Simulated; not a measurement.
# Ru4Ge4Nd2, PBE: a self-consistent calculation at fixed positions

Program: an electronic-structure code (development build), plane waves with its own PAW datasets. The cell matches entry 1540157 of the Crystallography Open Database, at 1.016 times its volume per atom.

## Input

Lengths are in Å, energies in eV and positions fractional. Keys for the starting density, mixing and convergence are left out.

```yaml
crystal:
  lattice:
    - [-4.28683566, 4.28683566, 9.96910469]
    - [2.14341783, -2.14341783, 4.98455234]
    - [2.14341783, 2.14341783, -4.98455234]
  atoms:
    - { symbol: Ru, position: [0.375, 0.25, 0.5], spin: 2.0 }
    - { symbol: Ru, position: [0.875, 0.25, 0.5], spin: 2.0 }
    - { symbol: Ru, position: [0.125, 0.75, 0.5], spin: 2.0 }
    - { symbol: Ru, position: [0.625, 0.75, 0.5], spin: 2.0 }
    - { symbol: Ge, position: [0.19, 0.38, 0.0], spin: 0.0 }
    - { symbol: Ge, position: [0.69, 0.38, 0.0], spin: 0.0 }
    - { symbol: Ge, position: [0.31, 0.62, 0.0], spin: 0.0 }
    - { symbol: Ge, position: [0.81, 0.62, 0.0], spin: 0.0 }
    - { symbol: Nd, position: [0.0, 0.0, 0.0], spin: 3.0 }
    - { symbol: Nd, position: [0.5, 0.0, 0.0], spin: 3.0 }
kpoints:
  mp_grid: { grid: [3, 5, 6], shift: [0.5, 0.0, 0.5] }
magnetization:
  spin_polarized: true
scf:
  occupations: { method: gaussian, width: 0.034 }
hamiltonian:
  pseudopotentials: { kind: paw }
  xc: pbe
basis:
  ecutwfc: 420
```

## Result

- Free energy: -55362.2434 eV per cell, -5536.2243 eV per atom (its zero depends on the PAW datasets)
- Energy extrapolated to zero smearing: -55362.2410 eV per cell
- Valence electrons: 148
- k-points at the start of the run: 45 (the crystal's symmetry wasn't imposed)
- Spin: collinear
- Total spin moment of the cell: about 6.3 μB

Electrons near each atom are the smooth valence density's integral over a sphere (radii in Å: Ru 1.40, Ge 1.40, Nd 1.40). The spheres may overlap, only waves up to 11 Å⁻¹ are summed, and the values aren't ionic charges. The spin moments are the program's own, from other spheres that don't overlap.

| Atom | Electrons | Spin moment, μB |
|---|---|---|
| Ru 1 | 15.27 | -0.07 |
| Ru 2 | 15.27 | -0.07 |
| Ru 3 | 15.27 | -0.07 |
| Ru 4 | 15.27 | -0.07 |
| Ge 5 | 13.44 | 0.00 |
| Ge 6 | 13.44 | 0.00 |
| Ge 7 | 13.44 | 0.00 |
| Ge 8 | 13.44 | 0.00 |
| Nd 9 | 11.51 | 3.19 |
| Nd 10 | 11.51 | 3.19 |

Long-wave Fourier components of the smooth valence density, as its integral over the cell times exp(-iG·r), in electrons:

| h k l | d, Å | Re | Im |
|---|---|---|---|
| 2 1 -1 | 4.985 | -29.5 | 0.00 |
| 2 0 0 | 3.938 | -14.8 | 0.00 |
| 0 1 0 | 3.938 | -14.8 | 0.00 |
| 2 0 -1 | 3.938 | -14.8 | 0.00 |
| 0 1 -1 | 3.938 | -14.8 | 0.00 |
| 0 0 1 | 3.031 | 13.1 | 0.00 |
| 2 -1 0 | 3.031 | 13.1 | 0.00 |
| 4 1 -1 | 2.626 | 33.6 | 0.00 |
| 2 2 -1 | 2.626 | 33.6 | 0.00 |
| 4 1 -2 | 2.626 | 33.6 | 0.00 |
| 2 2 -2 | 2.626 | 33.6 | 0.00 |
| 2 1 0 | 2.590 | 46.0 | 0.00 |
| 4 0 -1 | 2.590 | 46.0 | 0.00 |
| 0 2 -1 | 2.590 | 46.0 | 0.00 |

This state isn't known to be the ground state. An open f shell has many self-consistent states, and a run often ends in a higher one.
